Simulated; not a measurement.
# BaPtIn3, r2SCAN: a self-consistent calculation at fixed positions

Program: an electronic-structure code (development build), plane waves with its own PAW datasets. The cell is a known structure type with other elements put in, then strained and with its atoms displaced. It was generated, and needn't be a real material.

## Input

Lengths are in Å, energies in eV and positions fractional. Keys for the starting density, mixing and convergence are left out.

```yaml
crystal:
  lattice:
    - [-0.02952, 4.792484, -0.009677]
    - [5.018324, -0.02952, 0.034797]
    - [2.455384, 2.392332, -5.405083]
  atoms:
    - { symbol: Ba, position: [0.945824, 0.937868, 0.019655] }
    - { symbol: Pt, position: [0.598161, 0.642215, 0.72052] }
    - { symbol: In, position: [0.401987, 0.398662, 0.18294] }
    - { symbol: In, position: [0.775925, 0.306967, 0.462818] }
    - { symbol: In, position: [0.233689, 0.715763, 0.500951] }
kpoints:
  mp_grid: { grid: [4, 4, 4], shift: [0.5, 0.0, 0.0] }
magnetization:
  spin_polarized: false
scf:
  occupations: { method: gaussian, width: 0.0197 }
  lower_state_search: "off"
hamiltonian:
  pseudopotentials: { kind: paw }
  xc: r2scan
basis:
  ecutwfc: 500
```

## Result

- Free energy: -35339.2463 eV per cell, -7067.8493 eV per atom (its zero depends on the PAW datasets)
- Energy extrapolated to zero smearing: -35339.2457 eV per cell
- Valence electrons: 67
- k-points at the start of the run: 32
- Spin: not polarised

Electrons near each atom are the smooth valence density's integral over a sphere (radii in Å: Ba 1.40, Pt 1.40, In 1.40). The spheres may overlap, only waves up to 11 Å⁻¹ are summed, and the values aren't ionic charges.

| Atom | Electrons |
|---|---|
| Ba 1 | 7.40 |
| Pt 2 | 17.08 |
| In 3 | 11.69 |
| In 4 | 11.55 |
| In 5 | 11.58 |

Long-wave Fourier components of the smooth valence density, as its integral over the cell times exp(-iG·r), in electrons:

| h k l | d, Å | Re | Im |
|---|---|---|---|
| 0 0 1 | 5.417 | -12.8 | 2.03 |
| 0 1 0 | 4.578 | -17.3 | 8.01 |
| 0 1 1 | 4.529 | -9.10 | -4.36 |
| 1 0 1 | 4.389 | -9.07 | -6.69 |
| 1 0 0 | 4.376 | -11.6 | 4.36 |
| 1 -1 0 | 3.486 | 7.84 | 2.28 |
| 1 1 1 | 3.445 | 7.58 | 6.07 |
| 0 1 -1 | 2.951 | 19.7 | -1.71 |
| 1 -1 1 | 2.949 | 15.5 | 4.38 |
| 1 1 0 | 2.916 | 18.7 | -2.84 |
| 1 -1 -1 | 2.915 | 21.9 | -4.72 |
| 0 1 2 | 2.912 | 12.4 | 2.40 |
| 1 1 2 | 2.898 | 16.3 | 6.50 |
| 1 0 2 | 2.890 | 12.7 | 4.71 |

This state isn't known to be the ground state.
